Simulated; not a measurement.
# AsB, PBE0: a self-consistent calculation at fixed positions

Program: an electronic-structure code (development build), plane waves with its own PAW datasets. The cell is a known structure type with other elements put in, at an estimated volume. It was generated, and needn't be a real material.

## Input

Lengths are in Å, energies in eV and positions fractional. Keys for the starting density, mixing and convergence are left out.

```yaml
crystal:
  lattice:
    - [0.0, 2.447927, 2.447927]
    - [2.447927, 0.0, 2.447927]
    - [2.447927, 2.447927, 0.0]
  atoms:
    - { symbol: As, position: [0.25, 0.25, 0.25] }
    - { symbol: B, position: [0.0, 0.0, 0.0] }
kpoints:
  mp_grid: { grid: [4, 4, 4], shift: [0, 0, 0] }
magnetization:
  spin_polarized: false
scf:
  occupations: { method: fermi_dirac }
hamiltonian:
  pseudopotentials: { kind: paw }
  xc: pbe0
basis:
  ecutwfc: 420
```

## Result

The hybrid ran on the mesh above. Its free energy and density were then corrected to a 6×6×6 mesh, by adding the change that a PBE run showed between the two meshes.

- Free energy: -5013.4351 eV per cell, -2506.7175 eV per atom (its zero depends on the PAW datasets)
- Valence electrons: 18
- k-points at the start of the run: 8
- Spin: not polarised

Electrons near each atom are the smooth valence density's integral over a sphere (radii in Å: As 1.40, B 1.15). The spheres may overlap, only waves up to 11 Å⁻¹ are summed, and the values aren't ionic charges.

| Atom | Electrons |
|---|---|
| As 1 | 14.43 |
| B 2 | 2.89 |

Long-wave Fourier components of the smooth valence density, as its integral over the cell times exp(-iG·r), in electrons:

| h k l | d, Å | Re | Im |
|---|---|---|---|
| 0 0 1 | 2.827 | 1.29 | -9.65 |
| 0 1 0 | 2.827 | 1.29 | -9.65 |
| 1 0 0 | 2.827 | 1.29 | -9.65 |
| 1 1 1 | 2.827 | 1.29 | 9.65 |
| 0 1 1 | 2.448 | -7.74 | 0.00 |
| 1 0 1 | 2.448 | -7.74 | 0.00 |
| 1 1 0 | 2.448 | -7.74 | 0.00 |
| 0 1 -1 | 1.731 | 6.29 | 0.00 |
| 1 0 -1 | 1.731 | 6.29 | 0.00 |
| 1 1 2 | 1.731 | 6.29 | 0.00 |
| 1 2 1 | 1.731 | 6.29 | 0.00 |
| 1 -1 0 | 1.731 | 6.29 | 0.00 |
| 2 1 1 | 1.731 | 6.29 | 0.00 |
| 0 1 2 | 1.476 | -0.05 | 4.92 |

This state isn't known to be the ground state.
